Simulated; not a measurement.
# Hg3Tl, a composed functional: a self-consistent calculation at fixed positions

Program: an electronic-structure code (development build), plane waves with its own PAW datasets. The cell is strained, with displaced atoms. It was generated, and needn't be a real material.

## Input

Lengths are in Å, energies in eV and positions fractional. Keys for the starting density, mixing and convergence are left out.

```yaml
crystal:
  lattice:
    - [4.59102, 0.015952, -0.028446]
    - [0.015952, 4.576084, 0.050604]
    - [-0.028446, 0.050604, 4.602162]
  atoms:
    - { symbol: Hg, position: [0.977074, 0.55073, 0.463079] }
    - { symbol: Hg, position: [0.488108, 0.016771, 0.523292] }
    - { symbol: Hg, position: [0.462161, 0.501604, 0.029999] }
    - { symbol: Tl, position: [0.951203, 0.010173, 0.012438] }
kpoints:
  mp_grid: { grid: [4, 4, 4], shift: [0.5, 0.5, 0.0] }
magnetization:
  spin_polarized: false
scf:
  occupations: { method: fermi_dirac }
  lower_state_search: "off"
hamiltonian:
  pseudopotentials: { kind: paw }
  xc: { exchange: pbe, correlation: lda }
basis:
  ecutwfc: 420
```

## Result

- Free energy: -53263.3777 eV per cell, -13315.8444 eV per atom (its zero depends on the PAW datasets)
- Energy extrapolated to zero smearing: -53263.3531 eV per cell
- Valence electrons: 73
- k-points at the start of the run: 32
- Spin: not polarised

Electrons near each atom are the smooth valence density's integral over a sphere (radii in Å: Hg 1.40, Tl 1.40). The spheres may overlap, only waves up to 11 Å⁻¹ are summed, and the values aren't ionic charges.

| Atom | Electrons |
|---|---|
| Hg 1 | 18.63 |
| Hg 2 | 18.62 |
| Hg 3 | 18.62 |
| Tl 4 | 11.32 |

Long-wave Fourier components of the smooth valence density, as its integral over the cell times exp(-iG·r), in electrons:

| h k l | d, Å | Re | Im |
|---|---|---|---|
| 0 0 1 | 4.601 | -6.22 | -5.12 |
| 1 0 0 | 4.591 | -6.63 | 0.21 |
| 0 1 0 | 4.575 | -5.80 | 2.90 |
| 0 1 1 | 3.281 | -5.31 | 3.76 |
| 1 0 -1 | 3.270 | -5.48 | 1.40 |
| 1 1 0 | 3.252 | -6.20 | 7.55 |
| 1 0 1 | 3.230 | -5.11 | -4.80 |
| 1 -1 0 | 3.229 | -5.12 | -2.35 |
| 0 1 -1 | 3.209 | -7.55 | -9.70 |
| 1 -1 -1 | 2.674 | 37.4 | 13.6 |
| 1 1 1 | 2.664 | 39.5 | 0.09 |
| 1 1 -1 | 2.647 | 37.2 | 3.25 |
| 1 -1 1 | 2.613 | 36.1 | 9.78 |
| 0 0 2 | 2.300 | 31.2 | -2.74 |

This state isn't known to be the ground state.
